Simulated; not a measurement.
# Ni2C2O6, r2SCAN: a self-consistent calculation at fixed positions

Program: an electronic-structure code (development build), plane waves with its own PAW datasets. The cell is strained, with displaced atoms. It was generated, and needn't be a real material.

## Input

Lengths are in Å, energies in eV and positions fractional. Keys for the starting density, mixing and convergence are left out.

```yaml
crystal:
  lattice:
    - [4.35569, -0.005589, 0.107642]
    - [-2.182685, 3.921093, -0.013272]
    - [-2.064815, 1.358758, 4.822319]
  atoms:
    - { symbol: Ni, position: [0.00252, 0.022028, 0.996786] }
    - { symbol: Ni, position: [0.510912, 0.497284, 0.511288] }
    - { symbol: C, position: [0.24911, 0.752832, 0.740192] }
    - { symbol: C, position: [0.75167, 0.262062, 0.251657] }
    - { symbol: O, position: [0.971048, 0.472168, 0.735922] }
    - { symbol: O, position: [0.522002, 0.74576, 0.741734] }
    - { symbol: O, position: [0.24543, 0.020742, 0.743779] }
    - { symbol: O, position: [0.02066, 0.523138, 0.246357] }
    - { symbol: O, position: [0.456714, 0.240724, 0.257968] }
    - { symbol: O, position: [0.750416, 0.9734, 0.244589] }
kpoints:
  mp_grid: { grid: [5, 5, 4], shift: [0.0, 0.0, 0.5] }
magnetization:
  spin_polarized: false
scf:
  occupations: { method: gaussian, width: 0.2048 }
  lower_state_search: "off"
hamiltonian:
  pseudopotentials: { kind: paw }
  xc: r2scan
basis:
  ecutwfc: 500
```

## Result

- Free energy: -15599.7458 eV per cell, -1559.9746 eV per atom (its zero depends on the PAW datasets)
- Energy extrapolated to zero smearing: -15599.6589 eV per cell
- Valence electrons: 80
- k-points at the start of the run: 50
- Spin: not polarised

Electrons near each atom are the smooth valence density's integral over a sphere (radii in Å: Ni 1.38, C 1.06, O 0.95). The spheres may overlap, only waves up to 11 Å⁻¹ are summed, and the values aren't ionic charges.

| Atom | Electrons |
|---|---|
| Ni 1 | 17.91 |
| Ni 2 | 17.96 |
| C 3 | 6.79 |
| C 4 | 6.48 |
| O 5 | 6.10 |
| O 6 | 6.16 |
| O 7 | 6.14 |
| O 8 | 6.16 |
| O 9 | 6.07 |
| O 10 | 6.01 |

Long-wave Fourier components of the smooth valence density, as the integral over the cell of the density times exp(-iG·r), in electrons:

| h k l | d, Å | Re | Im |
|---|---|---|---|
| 0 0 1 | 4.857 | -1.10 | 1.41 |
| 0 1 0 | 3.764 | -0.11 | -2.23 |
| 1 0 0 | 3.724 | 0.34 | 0.39 |
| 1 -1 -1 | 3.657 | 0.42 | 2.35 |
| 0 1 1 | 3.481 | 17.6 | -2.58 |
| 1 -1 0 | 3.422 | 17.7 | 0.26 |
| 1 0 -1 | 3.299 | 17.9 | 0.00 |
| 1 0 1 | 2.701 | 34.5 | -1.47 |
| 0 1 -1 | 2.641 | 34.4 | -0.77 |
| 1 -1 -2 | 2.592 | 32.8 | 0.97 |
| 0 0 2 | 2.429 | -1.77 | -2.81 |
| 0 1 2 | 2.362 | 0.86 | 0.57 |
| 1 -1 1 | 2.352 | 0.22 | 3.62 |
| 1 0 -2 | 2.256 | -0.15 | -0.45 |

This state isn't known to be the ground state. Spin polarisation was switched off, and a magnetic state may lie much lower.
